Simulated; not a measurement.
# Ir3RhAs8, PBE: a self-consistent calculation at fixed positions

Program: an electronic-structure code (development build), plane waves with its own PAW datasets. The cell is a crystal's, with a point defect. It was generated, and needn't be a real material.

## Input

Lengths are in Å, energies in eV and positions fractional. Keys for the starting density, mixing and convergence are left out.

```yaml
crystal:
  lattice:
    - [6.106929, 0.020448, 0.012984]
    - [0.020505, 6.116074, 0.002947]
    - [-2.434577, -0.005444, 5.667411]
  atoms:
    - { symbol: Ir, position: [0.299694, 0.016247, 0.29617] }
    - { symbol: Ir, position: [0.752689, 0.486514, 0.242353] }
    - { symbol: Rh, position: [0.672617, 0.013632, 0.626021] }
    - { symbol: Ir, position: [0.30566, 0.558098, 0.771645] }
    - { symbol: As, position: [0.371586, 0.373076, 0.180819] }
    - { symbol: As, position: [0.659599, 0.850187, 0.272395] }
    - { symbol: As, position: [0.648674, 0.601149, 0.805756] }
    - { symbol: As, position: [0.346199, 0.148379, 0.699491] }
    - { symbol: As, position: [0.175619, 0.627515, 0.366276] }
    - { symbol: As, position: [0.841975, 0.151025, 0.122066] }
    - { symbol: As, position: [0.899117, 0.419835, 0.623364] }
    - { symbol: As, position: [0.162757, 0.885442, 0.876297] }
kpoints:
  mp_grid: { grid: [3, 3, 3], shift: [0.5, 0.0, 0.5] }
magnetization:
  spin_polarized: false
scf:
  occupations: { method: fermi_dirac }
  lower_state_search: "off"
hamiltonian:
  pseudopotentials: { kind: paw }
  xc: pbe
basis:
  ecutwfc: 420
```

## Result

- Free energy: -81057.0945 eV per cell, -6754.7579 eV per atom (its zero depends on the PAW datasets)
- Energy extrapolated to zero smearing: -81057.0277 eV per cell
- Valence electrons: 188
- k-points at the start of the run: 14
- Spin: not polarised

Electrons near each atom are the smooth valence density's integral over a sphere (radii in Å: Ir 1.40, Rh 1.40, As 1.40). The spheres may overlap, only waves up to 11 Å⁻¹ are summed, and the values aren't ionic charges.

| Atom | Electrons |
|---|---|
| Ir 1 | 16.29 |
| Ir 2 | 16.69 |
| Rh 3 | 16.48 |
| Ir 4 | 16.75 |
| As 5 | 14.43 |
| As 6 | 14.49 |
| As 7 | 14.78 |
| As 8 | 14.32 |
| As 9 | 14.34 |
| As 10 | 14.18 |
| As 11 | 14.49 |
| As 12 | 14.23 |

Long-wave Fourier components of the smooth valence density, as its integral over the cell times exp(-iG·r), in electrons:

| h k l | d, Å | Re | Im |
|---|---|---|---|
| 0 1 0 | 6.116 | -6.14 | 0.77 |
| 0 0 1 | 5.673 | -7.17 | -4.08 |
| 1 0 0 | 5.616 | -16.9 | -2.63 |
| 1 0 -1 | 5.121 | -8.33 | -0.55 |
| 0 1 1 | 4.161 | -4.35 | -3.91 |
| 0 1 -1 | 4.157 | 2.90 | 2.35 |
| 1 1 0 | 4.150 | -3.05 | -4.80 |
| 1 -1 0 | 4.123 | -9.34 | -3.39 |
| 1 1 -1 | 3.937 | 28.2 | -8.02 |
| 1 -1 -1 | 3.917 | 23.6 | -3.40 |
| 1 0 1 | 3.382 | 7.71 | -3.81 |
| 1 0 -2 | 3.061 | -7.43 | 3.38 |
| 0 2 0 | 3.058 | 38.1 | -9.67 |
| 2 0 -1 | 3.035 | -4.66 | -6.95 |

This state isn't known to be the ground state.
